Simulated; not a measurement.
# KNbO3, LC-ωPBE: a self-consistent calculation at fixed positions

Program: an electronic-structure code (development build), plane waves with its own PAW datasets. The cell matches entry 4119149 of the Crystallography Open Database, at 1.048 times its volume per atom.

## Input

Lengths are in Å, energies in eV and positions fractional. Keys for the starting density, mixing and convergence are left out.

```yaml
crystal:
  lattice:
    - [4.113289, 0.0, 0.0]
    - [0.0, 4.054805, 0.0]
    - [-0.007211, 0.0, 4.083823]
  atoms:
    - { symbol: K, position: [0.9, 0.0, 0.8983] }
    - { symbol: Nb, position: [0.416, 0.5, 0.3803] }
    - { symbol: O, position: [0.3733, 0.0, 0.393] }
    - { symbol: O, position: [0.3821, 0.5, 0.896] }
    - { symbol: O, position: [0.8769, 0.5, 0.397] }
kpoints:
  mp_grid: { grid: [3, 3, 3], shift: [0, 0, 0] }
magnetization:
  spin_polarized: false
scf:
  occupations: { method: fermi_dirac, width: 0.1319 }
hamiltonian:
  pseudopotentials: { kind: paw }
  xc: lc_wpbe
basis:
  ecutwfc: 420
```

## Result

The hybrid ran on the mesh above. Its free energy and density were then corrected to a 5×5×5 mesh, by adding the change that a PBE run showed between the two meshes.

- Free energy: -7800.6166 eV per cell, -1560.1233 eV per atom (its zero depends on the PAW datasets)
- Valence electrons: 40
- k-points at the start of the run: 10
- Spin: not polarised

Electrons near each atom are the smooth valence density's integral over a sphere (radii in Å: K 1.40, Nb 1.40, O 0.95). The spheres may overlap, only waves up to 11 Å⁻¹ are summed, and the values aren't ionic charges.

| Atom | Electrons |
|---|---|
| K 1 | 7.88 |
| Nb 2 | 11.56 |
| O 3 | 5.76 |
| O 4 | 5.75 |
| O 5 | 5.76 |

Long-wave Fourier components of the smooth valence density, as the integral over the cell of the density times exp(-iG·r), in electrons:

| h k l | d, Å | Re | Im |
|---|---|---|---|
| 1 0 0 | 4.113 | -6.01 | -4.15 |
| 0 0 1 | 4.084 | -5.17 | -5.23 |
| 0 1 0 | 4.055 | -7.30 | 0.00 |
| 1 0 -1 | 2.901 | 6.55 | -1.91 |
| 1 0 1 | 2.896 | 2.28 | 6.26 |
| 1 1 0 | 2.888 | 6.33 | 2.66 |
| 1 -1 0 | 2.888 | 6.33 | 2.66 |
| 0 1 1 | 2.877 | 4.93 | 4.34 |
| 0 1 -1 | 2.877 | 4.93 | -4.34 |
| 1 1 -1 | 2.359 | 10.2 | 2.34 |
| 1 -1 -1 | 2.359 | 10.2 | 2.34 |
| 1 1 1 | 2.356 | 1.33 | 10.1 |
| 1 -1 1 | 2.356 | 1.33 | 10.1 |
| 2 0 0 | 2.057 | 3.10 | 15.8 |

This state isn't known to be the ground state.
